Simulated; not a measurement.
# Ta2O9SrBa3, r2SCAN: a self-consistent calculation at fixed positions

Program: an electronic-structure code (development build), plane waves with its own PAW datasets. The cell is disordered. It was generated, and needn't be a real material.

## Input

Lengths are in Å, energies in eV and positions fractional. Keys for the starting density, mixing and convergence are left out.

```yaml
crystal:
  lattice:
    - [5.483536, -0.48437, 1.017867]
    - [-0.669072, 6.528988, -0.117817]
    - [-0.50455, 0.98825, 6.962136]
  atoms:
    - { symbol: Ta, position: [0.588714, 0.013162, 0.001203] }
    - { symbol: Ta, position: [0.927157, 0.732545, 0.909518] }
    - { symbol: O, position: [0.265848, 0.16696, 0.879918] }
    - { symbol: O, position: [0.333793, 0.87884, 0.78381] }
    - { symbol: O, position: [0.679641, 0.650278, 0.250018] }
    - { symbol: O, position: [0.849884, 0.363422, 0.686408] }
    - { symbol: O, position: [0.573805, 0.386923, 0.262444] }
    - { symbol: O, position: [0.104718, 0.298834, 0.57695] }
    - { symbol: Sr, position: [0.034836, 0.725732, 0.446769] }
    - { symbol: Ba, position: [0.657746, 0.071975, 0.494584] }
    - { symbol: O, position: [0.017019, 0.051053, 0.701254] }
    - { symbol: O, position: [0.199596, 0.097816, 0.480597] }
    - { symbol: O, position: [0.318733, 0.043075, 0.265056] }
    - { symbol: Ba, position: [0.137984, 0.370128, 0.155512] }
    - { symbol: Ba, position: [0.468794, 0.539806, 0.694768] }
kpoints:
  mp_grid: { grid: [4, 3, 3], shift: [0.5, 0.5, 0.0] }
magnetization:
  spin_polarized: false
scf:
  occupations: { method: fermi_dirac }
  lower_state_search: "off"
hamiltonian:
  pseudopotentials: { kind: paw }
  xc: r2scan
basis:
  ecutwfc: 500
```

## Result

- Free energy: -46436.8260 eV per cell, -3095.7884 eV per atom (its zero depends on the PAW datasets)
- Energy extrapolated to zero smearing: -46436.6961 eV per cell
- Valence electrons: 120
- k-points at the start of the run: 18
- Spin: not polarised

Electrons near each atom are the smooth valence density's integral over a sphere (radii in Å: Ta 1.40, O 0.95, Sr 1.40, Ba 1.40). The spheres may overlap, only waves up to 11 Å⁻¹ are summed, and the values aren't ionic charges.

| Atom | Electrons |
|---|---|
| Ta 1 | 10.64 |
| Ta 2 | 10.90 |
| O 3 | 5.51 |
| O 4 | 5.59 |
| O 5 | 5.46 |
| O 6 | 5.53 |
| O 7 | 5.49 |
| O 8 | 5.54 |
| Sr 9 | 8.12 |
| Ba 10 | 7.49 |
| O 11 | 5.52 |
| O 12 | 5.57 |
| O 13 | 5.61 |
| Ba 14 | 7.43 |
| Ba 15 | 7.49 |

Long-wave Fourier components of the smooth valence density, as its integral over the cell times exp(-iG·r), in electrons:

| h k l | d, Å | Re | Im |
|---|---|---|---|
| 0 0 1 | 6.936 | -3.56 | 9.00 |
| 0 1 0 | 6.372 | 12.2 | -5.47 |
| 1 0 0 | 5.454 | 3.50 | -5.13 |
| 0 1 1 | 5.091 | 1.19 | 13.3 |
| 1 -1 0 | 4.638 | 5.23 | -12.6 |
| 1 0 1 | 4.574 | -5.25 | 13.8 |
| 0 1 -1 | 4.375 | 4.88 | 2.39 |
| 1 0 -1 | 4.048 | -10.9 | -5.68 |
| 1 -1 -1 | 3.862 | 3.17 | 0.49 |
| 1 -1 1 | 3.849 | -8.37 | -2.41 |
| 1 1 0 | 3.779 | -15.3 | -5.88 |
| 1 1 1 | 3.595 | -8.43 | 15.8 |
| 0 0 2 | 3.468 | -4.31 | 3.16 |
| 0 1 2 | 3.260 | -0.32 | 10.3 |

This state isn't known to be the ground state.
